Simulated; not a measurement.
# Se8Zn2Sr2, r2SCAN with spin-orbit coupling: a self-consistent calculation at fixed positions

Program: an electronic-structure code (development build), plane waves with its own PAW datasets. The cell is a known structure type with other elements put in, at an estimated volume. It was generated, and needn't be a real material.

## Input

Lengths are in Å, energies in eV and positions fractional. Keys for the starting density, mixing and convergence are left out.

```yaml
crystal:
  lattice:
    - [0.0, 6.514857, 0.0]
    - [6.514857, 0.0, 0.0]
    - [3.257429, 3.257429, -6.969869]
  atoms:
    - { symbol: Se, position: [0.227, 0.322, 0.836] }
    - { symbol: Se, position: [0.072, 0.187, 0.336] }
    - { symbol: Se, position: [0.937, 0.842, 0.836] }
    - { symbol: Se, position: [0.592, 0.477, 0.336] }
    - { symbol: Se, position: [0.523, 0.928, 0.664] }
    - { symbol: Se, position: [0.678, 0.063, 0.164] }
    - { symbol: Se, position: [0.813, 0.408, 0.664] }
    - { symbol: Se, position: [0.158, 0.773, 0.164] }
    - { symbol: Zn, position: [0.0, 0.0, 0.0] }
    - { symbol: Zn, position: [0.75, 0.25, 0.5] }
    - { symbol: Sr, position: [0.5, 0.5, 0.0] }
    - { symbol: Sr, position: [0.25, 0.75, 0.5] }
kpoints:
  mp_grid: { grid: [3, 3, 3], shift: [0.0, 0.0, 0.5] }
magnetization:
  noncollinear: true
  spin_orbit: true
scf:
  occupations: { method: fermi_dirac }
hamiltonian:
  pseudopotentials: { kind: paw_fr }
  xc: r2scan
basis:
  ecutwfc: 500
```

## Result

- Free energy: -57550.3844 eV per cell, -4795.8654 eV per atom (its zero depends on the PAW datasets)
- Energy extrapolated to zero smearing: -57550.1989 eV per cell
- Valence electrons: 172
- k-points at the start of the run: 6
- Spin: spinor wavefunctions, with every site's spin moment under 0.01 μB

Electrons near each atom are the smooth valence density's integral over a sphere (radii in Å: Se 1.40, Zn 1.40, Sr 1.40). The spheres may overlap, only waves up to 11 Å⁻¹ are summed, and the values aren't ionic charges.

| Atom | Electrons |
|---|---|
| Se 1 | 15.03 |
| Se 2 | 15.03 |
| Se 3 | 15.03 |
| Se 4 | 15.03 |
| Se 5 | 15.03 |
| Se 6 | 15.03 |
| Se 7 | 15.03 |
| Se 8 | 15.03 |
| Zn 9 | 12.47 |
| Zn 10 | 12.47 |
| Sr 11 | 8.10 |
| Sr 12 | 8.10 |

Long-wave Fourier components of the smooth valence density, as its integral over the cell times exp(-iG·r), in electrons:

| h k l | d, Å | Re | Im |
|---|---|---|---|
| 0 1 0 | 5.902 | 12.0 | -12.0 |
| 0 1 1 | 5.902 | 12.0 | 12.0 |
| 1 0 0 | 5.902 | 12.0 | 12.0 |
| 1 0 1 | 5.902 | 12.0 | -12.0 |
| 1 1 0 | 3.843 | 32.6 | 0.00 |
| 1 1 2 | 3.843 | 32.6 | 0.00 |
| 1 -1 1 | 3.843 | 32.6 | 0.00 |
| 1 -1 -1 | 3.843 | 32.6 | 0.00 |
| 0 1 2 | 3.783 | 17.5 | -17.5 |
| 0 1 -1 | 3.783 | 17.5 | 17.5 |
| 1 0 2 | 3.783 | 17.5 | 17.5 |
| 1 0 -1 | 3.783 | 17.5 | -17.5 |
| 0 0 2 | 3.485 | -15.8 | 0.00 |
| 0 2 1 | 3.257 | -29.0 | 0.00 |

This state isn't known to be the ground state.
